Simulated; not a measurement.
# RhFe, PBEsol +U with spin-orbit coupling: a self-consistent calculation at fixed positions

Program: an electronic-structure code (development build), plane waves with its own PAW datasets. The cell matches entry 1541194 of the Crystallography Open Database, at 1.043 times its volume per atom.

## Input

Lengths are in Å, energies in eV and positions fractional. Keys for the starting density, mixing and convergence are left out.

```yaml
crystal:
  lattice:
    - [3.035333, 0.0, 0.0]
    - [0.0, 3.035333, 0.0]
    - [0.0, 0.0, 3.035333]
  atoms:
    - { symbol: Rh, position: [0.5, 0.5, 0.5], spin: 1, spin_axis: [-0.20766, -0.65647, 0.7252] }
    - { symbol: Fe, position: [0.0, 0.0, 0.0], spin: 4, spin_axis: [-0.20766, -0.65647, 0.7252] }
kpoints:
  mp_grid: { grid: [6, 6, 6], shift: [0.0, 0.0, 0.0] }
magnetization:
  noncollinear: true
  spin_orbit: true
scf:
  occupations: { method: fermi_dirac }
hamiltonian:
  pseudopotentials: { kind: paw_fr }
  xc: pbesol
  hubbard:
    projectors: all-electron-ortho-atomic
    sites:
      - { species: Fe, l: d, u_eff: 3.65 }
      - { species: Rh, l: d, u_eff: 3.65 }
basis:
  ecutwfc: 420
```

## Result

- Free energy: -10785.5152 eV per cell, -5392.7576 eV per atom (its zero depends on the PAW datasets)
- Energy extrapolated to zero smearing: -10785.4994 eV per cell
- Valence electrons: 33
- k-points at the start of the run: 112
- Spin: spinor wavefunctions
- Total spin moment of the cell: about (-0.1, -3.1, 3.1) μB

Electrons near each atom are the smooth valence density's integral over a sphere (radii in Å: Rh 1.40, Fe 1.40). The spheres may overlap, only waves up to 11 Å⁻¹ are summed, and the values aren't ionic charges. The spin moments are the program's own, under a smooth weight round each atom that overlaps its neighbours', so an atom can show some of a neighbour's spin and they needn't add up to the total.

| Atom | Electrons | Spin moment (x, y, z), μB |
|---|---|---|
| Rh 1 | 16.42 | -0.02, -0.57, 0.57 |
| Fe 2 | 15.47 | -0.10, -2.36, 2.39 |

Eigenvalues of the Hubbard occupation matrices (spin and orbital together):

- Rh 1 4d: 0.65 0.65 0.83 0.85 0.86 0.94 0.94 0.96 0.96 0.96
- Fe 2 3d: 0.09 0.10 0.23 0.25 0.69 0.99 0.99 0.99 1.00 1.00

Long-wave Fourier components of the smooth valence density, as its integral over the cell times exp(-iG·r), in electrons:

| h k l | d, Å | Re | Im |
|---|---|---|---|
| 0 0 1 | 3.035 | 0.53 | 0.00 |
| 0 1 0 | 3.035 | 0.53 | 0.00 |
| 1 0 0 | 3.035 | 0.51 | 0.00 |
| 0 1 1 | 2.146 | 16.2 | 0.00 |
| 0 1 -1 | 2.146 | 16.4 | 0.00 |
| 1 0 1 | 2.146 | 16.3 | 0.00 |
| 1 0 -1 | 2.146 | 16.3 | 0.00 |
| 1 1 0 | 2.146 | 16.3 | 0.00 |
| 1 -1 0 | 2.146 | 16.3 | 0.00 |
| 1 1 1 | 1.752 | 1.95 | 0.00 |
| 1 1 -1 | 1.752 | 2.02 | 0.00 |
| 1 -1 1 | 1.752 | 2.02 | 0.00 |
| 1 -1 -1 | 1.752 | 1.95 | 0.00 |
| 0 0 2 | 1.518 | 9.91 | 0.00 |

This state isn't known to be the ground state.
